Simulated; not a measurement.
# Fe2Ni6Ta2F6, a composed functional: a self-consistent calculation at fixed positions

Program: an electronic-structure code (development build), plane waves with its own PAW datasets. The cell is a stack of two films. It was generated, and needn't be a real material.

## Input

Lengths are in Å, energies in eV and positions fractional. Keys for the starting density, mixing and convergence are left out.

```yaml
crystal:
  lattice:
    - [3.599611, -0.093106, -0.072728]
    - [-0.093106, 3.911143, -0.145855]
    - [-0.302594, -0.606844, 15.705497]
  atoms:
    - { symbol: Fe, position: [0.742297, 0.801737, 0.15163] }
    - { symbol: Fe, position: [0.774447, 0.812822, 0.365914] }
    - { symbol: Ni, position: [0.744036, 0.291401, 0.049455] }
    - { symbol: Ni, position: [0.756771, 0.28729, 0.255798] }
    - { symbol: Ni, position: [0.211128, 0.790729, 0.048538] }
    - { symbol: Ni, position: [0.25419, 0.754906, 0.252653] }
    - { symbol: Ni, position: [0.249925, 0.303607, 0.157201] }
    - { symbol: Ni, position: [0.249269, 0.291244, 0.361043] }
    - { symbol: Ta, position: [0.822859, 0.214092, 0.504489] }
    - { symbol: Ta, position: [0.812682, 0.221116, 0.780151] }
    - { symbol: F, position: [0.80757, 0.727638, 0.499735] }
    - { symbol: F, position: [0.790159, 0.701444, 0.773336] }
    - { symbol: F, position: [0.819595, 0.205278, 0.643276] }
    - { symbol: F, position: [0.826813, 0.22657, 0.91173] }
    - { symbol: F, position: [0.312468, 0.209548, 0.49648] }
    - { symbol: F, position: [0.324339, 0.194421, 0.77832] }
kpoints:
  mp_grid: { grid: [5, 5, 2], shift: [0.0, 0.0, 0.0] }
magnetization:
  spin_polarized: false
scf:
  occupations: { method: gaussian, width: 0.0102 }
  lower_state_search: "off"
hamiltonian:
  pseudopotentials: { kind: paw }
  xc:
    exchange: { pbe: { weight: 1.0, kappa: 0.613, mu: 0.1039 } }
    correlation: lda
basis:
  ecutwfc: 420
```

## Result

- Free energy: -68372.0817 eV per cell, -4273.2551 eV per atom (its zero depends on the PAW datasets)
- Energy extrapolated to zero smearing: -68372.0803 eV per cell
- Valence electrons: 208
- k-points at the start of the run: 26
- Spin: not polarised

Electrons near each atom are the smooth valence density's integral over a sphere (radii in Å: Fe 1.40, Ni 1.38, Ta 1.40, F 0.96). The spheres may overlap, only waves up to 11 Å⁻¹ are summed, and the values aren't ionic charges.

| Atom | Electrons |
|---|---|
| Fe 1 | 15.87 |
| Fe 2 | 15.71 |
| Ni 3 | 17.51 |
| Ni 4 | 17.86 |
| Ni 5 | 17.49 |
| Ni 6 | 17.92 |
| Ni 7 | 17.92 |
| Ni 8 | 17.71 |
| Ta 9 | 12.43 |
| Ta 10 | 12.46 |
| F 11 | 6.87 |
| F 12 | 6.84 |
| F 13 | 6.73 |
| F 14 | 6.68 |
| F 15 | 7.03 |
| F 16 | 7.01 |

Long-wave Fourier components of the smooth valence density, as its integral over the cell times exp(-iG·r), in electrons:

| h k l | d, Å | Re | Im |
|---|---|---|---|
| 0 0 1 | 15.662 | 9.78 | -64.2 |
| 0 0 2 | 7.831 | -19.7 | -8.38 |
| 0 0 3 | 5.221 | -10.4 | -26.8 |
| 0 0 4 | 3.915 | 19.1 | -26.5 |
| 0 1 0 | 3.899 | 4.09 | -32.2 |
| 0 1 -1 | 3.854 | -15.4 | -0.76 |
| 0 1 1 | 3.716 | 7.96 | 12.1 |
| 0 1 -2 | 3.603 | 0.46 | -1.00 |
| 1 0 0 | 3.594 | 15.1 | 21.4 |
| 1 0 -1 | 3.536 | 17.6 | -7.46 |
| 1 0 1 | 3.471 | -19.5 | -1.09 |
| 0 1 2 | 3.387 | 8.43 | 2.06 |
| 1 0 -2 | 3.320 | 5.25 | 2.80 |
| 0 1 -3 | 3.246 | -2.86 | 8.99 |

This state isn't known to be the ground state.
